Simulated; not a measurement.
# O4Li2Fe2, r2SCAN +U: a self-consistent calculation at fixed positions

Program: an electronic-structure code (development build), plane waves with its own PAW datasets. The cell is a known structure type with other elements put in, at an estimated volume. It was generated, and needn't be a real material.

## Input

Lengths are in Å, energies in eV and positions fractional. Keys for the starting density, mixing and convergence are left out.

```yaml
crystal:
  lattice:
    - [3.74334967, 4.76462328, 0.0]
    - [2.49411338, 4.73413459, 2.88527462]
    - [3.74233229, -0.03048869, 2.88527462]
  atoms:
    - { symbol: O, position: [0.3675, 0.8625, 0.0575] }
    - { symbol: O, position: [0.8675, 0.3625, 0.5575] }
    - { symbol: O, position: [0.1325, 0.6375, 0.4425] }
    - { symbol: O, position: [0.6325, 0.1375, 0.9425] }
    - { symbol: Li, position: [0.0, 0.5, 0.0] }
    - { symbol: Li, position: [0.5, 0.0, 0.5] }
    - { symbol: Fe, position: [0.0, 0.0, 0.0] }
    - { symbol: Fe, position: [0.5, 0.5, 0.5] }
kpoints:
  mp_grid: { grid: [6, 7, 5], shift: [0.5, 0.5, 0.5] }
magnetization:
  spin_polarized: true
scf:
  occupations: { method: fermi_dirac }
hamiltonian:
  pseudopotentials: { kind: paw }
  xc: r2scan
  hubbard:
    projectors: all-electron-ortho-atomic
    sites: [{ species: Fe, l: d, u_eff: 5.71 }]
basis:
  ecutwfc: 500
```

## Result

- Free energy: -11651.0252 eV per cell, -1456.3782 eV per atom (its zero depends on the PAW datasets)
- Energy extrapolated to zero smearing: -11651.0252 eV per cell
- Valence electrons: 62
- k-points at the start of the run: 105 (the crystal's symmetry wasn't imposed)
- Spin: collinear
- Total spin moment of the cell: about 0.0 μB

Electrons near each atom are the smooth valence density's integral over a sphere (radii in Å: O 0.95, Li 1.40, Fe 1.40). The spheres may overlap, only waves up to 11 Å⁻¹ are summed, and the values aren't ionic charges. The spin moments are the program's own, from other spheres that don't overlap.

| Atom | Electrons | Spin moment, μB |
|---|---|---|
| O 1 | 6.02 | 0.00 |
| O 2 | 6.02 | 0.00 |
| O 3 | 6.02 | 0.00 |
| O 4 | 6.02 | 0.00 |
| Li 5 | 3.22 | 0.00 |
| Li 6 | 3.22 | 0.00 |
| Fe 7 | 18.85 | -2.38 |
| Fe 8 | 18.85 | 2.38 |

Long-wave Fourier components of the smooth valence density, as the integral over the cell of the density times exp(-iG·r), in electrons:

| h k l | d, Å | Re | Im |
|---|---|---|---|
| 1 1 0 | 4.764 | 25.2 | 0.00 |
| 0 1 1 | 2.885 | 33.7 | 0.00 |
| 1 0 -1 | 2.480 | 17.4 | 0.00 |
| 1 2 1 | 2.457 | 32.1 | 0.00 |
| 2 2 0 | 2.382 | 8.18 | 0.00 |
| 2 1 1 | 2.230 | 7.37 | 0.00 |
| 1 1 2 | 2.229 | 7.37 | 0.00 |
| 1 0 1 | 2.225 | 9.09 | 0.00 |
| 2 2 2 | 2.225 | 9.09 | 0.00 |
| 3 2 1 | 1.862 | 27.1 | 0.00 |
| 0 0 2 | 1.861 | 27.1 | 0.00 |
| 0 1 -1 | 1.855 | 16.5 | 0.00 |
| 3 3 2 | 1.854 | 16.5 | 0.00 |
| 2 1 -1 | 1.847 | 2.10 | 0.00 |

This state isn't known to be the ground state.
